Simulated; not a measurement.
# Na3F3O3Mo, r2SCAN: a self-consistent calculation at fixed positions

Program: an electronic-structure code (development build), plane waves with its own PAW datasets. The cell is strained, with displaced atoms. It was generated, and needn't be a real material.

## Input

Lengths are in Å, energies in eV and positions fractional. Keys for the starting density, mixing and convergence are left out.

```yaml
crystal:
  lattice:
    - [0.000613, -3.164275, 4.540881]
    - [2.661476, -1.68639, -4.536389]
    - [5.726586, 0.002103, 0.002236]
  atoms:
    - { symbol: Na, position: [0.200981, 0.416583, 0.302288] }
    - { symbol: F, position: [0.834911, 0.990223, 0.70094] }
    - { symbol: F, position: [0.318189, 0.150855, 0.687901] }
    - { symbol: F, position: [0.11522, 0.473629, 0.684035] }
    - { symbol: O, position: [0.254587, 0.182791, 0.154223] }
    - { symbol: O, position: [0.695003, 0.972274, 0.158473] }
    - { symbol: O, position: [0.905163, 0.5892, 0.156391] }
    - { symbol: Mo, position: [0.979644, 0.007047, 0.00532] }
    - { symbol: Na, position: [0.70706, 0.45121, 0.824294] }
    - { symbol: Na, position: [0.49844, 0.039634, 0.455842] }
kpoints:
  mp_grid: { grid: [4, 5, 4], shift: [0.5, 0.0, 0.0] }
magnetization:
  spin_polarized: false
scf:
  occupations: { method: fermi_dirac, width: 0.0367 }
  lower_state_search: "off"
hamiltonian:
  pseudopotentials: { kind: paw }
  xc: r2scan
basis:
  ecutwfc: 500
```

## Result

- Free energy: -13577.2490 eV per cell, -1357.7249 eV per atom (its zero depends on the PAW datasets)
- Energy extrapolated to zero smearing: -13577.2490 eV per cell
- Valence electrons: 80
- k-points at the start of the run: 40
- Spin: not polarised

Electrons near each atom are the smooth valence density's integral over a sphere (radii in Å: Na 1.40, F 0.96, O 0.95, Mo 1.40). The spheres may overlap, only waves up to 11 Å⁻¹ are summed, and the values aren't ionic charges.

| Atom | Electrons |
|---|---|
| Na 1 | 8.67 |
| F 2 | 6.81 |
| F 3 | 6.78 |
| F 4 | 6.78 |
| O 5 | 5.77 |
| O 6 | 5.86 |
| O 7 | 5.72 |
| Mo 8 | 14.18 |
| Na 9 | 8.36 |
| Na 10 | 8.52 |

Long-wave Fourier components of the smooth valence density, as its integral over the cell times exp(-iG·r), in electrons:

| h k l | d, Å | Re | Im |
|---|---|---|---|
| 0 0 1 | 4.761 | 6.01 | 1.44 |
| 1 0 0 | 4.549 | 10.6 | -0.65 |
| 1 -1 0 | 4.539 | 8.41 | 2.21 |
| 0 1 1 | 4.535 | 5.01 | 1.88 |
| 0 1 0 | 3.978 | 9.55 | -14.9 |
| 1 0 1 | 3.978 | 7.44 | 10.9 |
| 1 -1 -1 | 3.977 | 8.72 | -5.90 |
| 1 0 -1 | 2.866 | 17.7 | 8.30 |
| 1 -1 1 | 2.862 | 19.2 | -3.48 |
| 0 1 2 | 2.860 | 16.6 | -3.56 |
| 2 -1 0 | 2.767 | 13.2 | 5.30 |
| 1 1 1 | 2.767 | 18.1 | 5.23 |
| 1 -2 -1 | 2.762 | 12.5 | 0.27 |
| 0 1 -1 | 2.454 | -1.87 | 3.58 |

This state isn't known to be the ground state.
